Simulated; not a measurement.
# B2Ir3Hf, PBE0: a self-consistent calculation at fixed positions

Program: an electronic-structure code (development build), plane waves with its own PAW datasets. The cell is a known structure type with other elements put in, then strained and with its atoms displaced. It was generated, and needn't be a real material.

## Input

Lengths are in Å, energies in eV and positions fractional. Keys for the starting density, mixing and convergence are left out.

```yaml
crystal:
  lattice:
    - [2.533101, 4.38821, -0.006132]
    - [-2.551756, 4.39898, 0.017066]
    - [-0.014552, 0.00396, 3.138554]
  atoms:
    - { symbol: B, position: [0.3393, 0.329857, 0.999438] }
    - { symbol: B, position: [0.66589, 0.665995, 0.004307] }
    - { symbol: Ir, position: [0.495903, 0.498021, 0.483097] }
    - { symbol: Ir, position: [0.501269, 0.998483, 0.503044] }
    - { symbol: Ir, position: [0.000673, 0.501633, 0.509996] }
    - { symbol: Hf, position: [0.992316, 0.003903, 0.995233] }
kpoints:
  mp_grid: { grid: [3, 2, 4], shift: [0, 0, 0] }
magnetization:
  spin_polarized: false
scf:
  occupations: { method: fermi_dirac, width: 0.0393 }
hamiltonian:
  pseudopotentials: { kind: paw }
  xc: pbe0
basis:
  ecutwfc: 420
```

## Result

The hybrid ran on the mesh above. Its free energy and density were then corrected to a 4×4×6 mesh, by adding the change that a PBE run showed between the two meshes.

- Free energy: -51837.2689 eV per cell, -8639.5448 eV per atom (its zero depends on the PAW datasets)
- Valence electrons: 83
- k-points at the start of the run: 14
- Spin: not polarised

Electrons near each atom are the smooth valence density's integral over a sphere (radii in Å: B 1.15, Ir 1.40, Hf 1.40). The spheres may overlap, only waves up to 11 Å⁻¹ are summed, and the values aren't ionic charges.

| Atom | Electrons |
|---|---|
| B 1 | 3.54 |
| B 2 | 3.49 |
| Ir 3 | 16.91 |
| Ir 4 | 16.88 |
| Ir 5 | 16.87 |
| Hf 6 | 23.88 |

Long-wave Fourier components of the smooth valence density, as its integral over the cell times exp(-iG·r), in electrons:

| h k l | d, Å | Re | Im |
|---|---|---|---|
| 0 1 0 | 4.409 | 5.87 | -0.45 |
| 1 1 0 | 4.394 | 5.88 | 1.19 |
| 1 0 0 | 4.393 | 5.76 | 0.77 |
| 0 0 1 | 3.138 | -10.3 | 0.25 |
| 0 1 1 | 2.568 | 22.7 | 0.55 |
| 1 0 -1 | 2.562 | 22.6 | -0.81 |
| 1 1 1 | 2.557 | 22.7 | -1.18 |
| 1 1 -1 | 2.551 | 22.6 | 1.07 |
| 0 1 -1 | 2.546 | 22.4 | -1.45 |
| 1 0 1 | 2.546 | 22.4 | 2.67 |
| 1 2 0 | 2.543 | 8.86 | -0.72 |
| 1 -1 0 | 2.542 | 8.85 | 1.26 |
| 2 1 0 | 2.533 | 8.81 | 0.62 |
| 0 2 0 | 2.204 | 32.8 | -0.51 |

This state isn't known to be the ground state.
